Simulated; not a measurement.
# Li3Ge3, a composed functional: a self-consistent calculation at fixed positions

Program: an electronic-structure code (development build), plane waves with its own PAW datasets. The cell is a known structure type with other elements put in, at an estimated volume. It was generated, and needn't be a real material.

## Input

Lengths are in Å, energies in eV and positions fractional. Keys for the starting density, mixing and convergence are left out.

```yaml
crystal:
  lattice:
    - [4.8175, 0.0, 0.0]
    - [0.0, 2.963182, 0.0]
    - [-1.805808, 0.0, 6.982542]
  atoms:
    - { symbol: Li, position: [0.263, 0.5, 0.336] }
    - { symbol: Li, position: [0.737, 0.5, 0.664] }
    - { symbol: Ge, position: [0.234, 0.0, 0.66] }
    - { symbol: Ge, position: [0.766, 0.0, 0.34] }
    - { symbol: Li, position: [0.5, 0.5, 0.0] }
    - { symbol: Ge, position: [0.0, 0.0, 0.0] }
kpoints:
  mp_grid: { grid: [3, 4, 2], shift: [0, 0, 0] }
magnetization:
  spin_polarized: false
scf:
  occupations: { method: fermi_dirac, width: 0.0198 }
hamiltonian:
  pseudopotentials: { kind: paw }
  xc: { preset: r2scan0, exx: 0.117 }
basis:
  ecutwfc: 500
```

## Result

The hybrid ran on the mesh above. Its free energy and density were then corrected to a 4×6×3 mesh, by adding the change that an r2SCAN run showed between the two meshes.

- Free energy: -13523.8655 eV per cell, -2253.9776 eV per atom (its zero depends on the PAW datasets)
- Valence electrons: 51
- k-points at the start of the run: 12
- Spin: not polarised

Electrons near each atom are the smooth valence density's integral over a sphere (radii in Å: Li 1.40, Ge 1.40). The spheres may overlap, only waves up to 11 Å⁻¹ are summed, and the values aren't ionic charges.

| Atom | Electrons |
|---|---|
| Li 1 | 2.69 |
| Li 2 | 2.69 |
| Ge 3 | 12.78 |
| Ge 4 | 12.78 |
| Li 5 | 2.63 |
| Ge 6 | 12.76 |

Long-wave Fourier components of the smooth valence density, as the integral over the cell of the density times exp(-iG·r), in electrons:

| h k l | d, Å | Re | Im |
|---|---|---|---|
| 0 0 1 | 6.982 | -1.01 | 0.00 |
| 1 0 0 | 4.664 | 11.4 | 0.00 |
| 1 0 -1 | 4.424 | -7.27 | 0.00 |
| 1 0 1 | 3.495 | 21.7 | 0.00 |
| 0 0 2 | 3.491 | 1.68 | 0.00 |
| 1 0 -2 | 3.207 | 22.1 | 0.00 |
| 0 1 0 | 2.963 | 23.3 | 0.00 |
| 0 1 1 | 2.728 | -0.59 | 0.00 |
| 0 1 -1 | 2.728 | -0.59 | 0.00 |
| 1 0 2 | 2.510 | -6.28 | 0.00 |
| 1 1 0 | 2.501 | 12.2 | 0.00 |
| 1 -1 0 | 2.501 | 12.2 | 0.00 |
| 1 1 -1 | 2.462 | -7.99 | 0.00 |
| 1 -1 -1 | 2.462 | -7.99 | 0.00 |

This state isn't known to be the ground state.
